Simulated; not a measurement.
# YFFe2O5GaP, a composed functional: a self-consistent calculation at fixed positions

Program: an electronic-structure code (development build), plane waves with its own PAW datasets. The cell is a stack of two films. It was generated, and needn't be a real material.

## Input

Lengths are in Å, energies in eV and positions fractional. Keys for the starting density, mixing and convergence are left out.

```yaml
crystal:
  lattice:
    - [3.698175, -0.033414, -0.004282]
    - [-0.055632, 6.299875, 0.07219]
    - [-0.007203, 0.072944, 6.470786]
  atoms:
    - { symbol: "Y", position: [0.180371, 0.979748, 0.476201] }
    - { symbol: F, position: [0.150136, 0.471635, 0.451981] }
    - { symbol: Fe, position: [0.689192, 0.748695, 0.14038], spin: 4.0 }
    - { symbol: Fe, position: [0.692184, 0.236897, 0.16047], spin: 4.0 }
    - { symbol: O, position: [0.720566, 0.498361, 0.173791] }
    - { symbol: O, position: [0.219547, 0.81937, 0.155294] }
    - { symbol: O, position: [0.213976, 0.184382, 0.147981] }
    - { symbol: O, position: [0.658433, 0.808156, 0.466203] }
    - { symbol: O, position: [0.692373, 0.159877, 0.459317] }
    - { symbol: Ga, position: [0.961701, 0.234794, 0.800678] }
    - { symbol: P, position: [0.441222, 0.484493, 0.822798] }
kpoints:
  mp_grid: { grid: [5, 3, 3], shift: [0.0, 0.0, 0.5] }
magnetization:
  spin_polarized: true
scf:
  occupations: { method: fermi_dirac }
hamiltonian:
  pseudopotentials: { kind: paw }
  xc: { exchange: b88, correlation: pbe }
basis:
  ecutwfc: 420
```

## Result

- Free energy: -21036.2594 eV per cell, -1912.3872 eV per atom (its zero depends on the PAW datasets)
- Energy extrapolated to zero smearing: -21036.1524 eV per cell
- Valence electrons: 98
- k-points at the start of the run: 23
- Spin: collinear
- Total spin moment of the cell: about 0.8 μB

Electrons near each atom are the smooth valence density's integral over a sphere (radii in Å: Y 1.40, F 0.96, Fe 1.40, O 0.95, Ga 1.40, P 1.39). The spheres may overlap, only waves up to 11 Å⁻¹ are summed, and the values aren't ionic charges. The spin moments are the program's own, from other spheres that don't overlap.

| Atom | Electrons | Spin moment, μB |
|---|---|---|
| Y 1 | 9.27 | 0.00 |
| F 2 | 6.56 | 0.05 |
| Fe 3 | 16.91 | 2.21 |
| Fe 4 | 17.03 | -2.08 |
| O 5 | 5.88 | 0.03 |
| O 6 | 5.64 | 0.10 |
| O 7 | 5.65 | -0.18 |
| O 8 | 5.61 | 0.40 |
| O 9 | 5.64 | 0.12 |
| Ga 10 | 12.03 | 0.00 |
| P 11 | 4.11 | 0.01 |

Long-wave Fourier components of the smooth valence density, as its integral over the cell times exp(-iG·r), in electrons:

| h k l | d, Å | Re | Im |
|---|---|---|---|
| 0 0 1 | 6.470 | 5.14 | -29.1 |
| 0 1 0 | 6.298 | 4.52 | -11.6 |
| 0 1 1 | 4.565 | 2.90 | -4.72 |
| 0 1 -1 | 4.462 | -15.6 | -0.86 |
| 1 0 0 | 3.698 | 1.31 | 17.9 |
| 0 0 2 | 3.235 | -2.99 | -18.0 |
| 1 -1 0 | 3.214 | -0.81 | 7.10 |
| 1 0 -1 | 3.213 | -16.0 | -1.45 |
| 1 0 1 | 3.208 | 8.65 | 23.9 |
| 1 1 0 | 3.164 | 3.25 | -13.8 |
| 0 2 0 | 3.149 | -26.5 | -1.01 |
| 0 1 2 | 2.904 | 11.8 | 8.83 |
| 1 -1 -1 | 2.894 | 17.3 | -5.25 |
| 1 -1 1 | 2.863 | -8.67 | -3.21 |

This state isn't known to be the ground state.
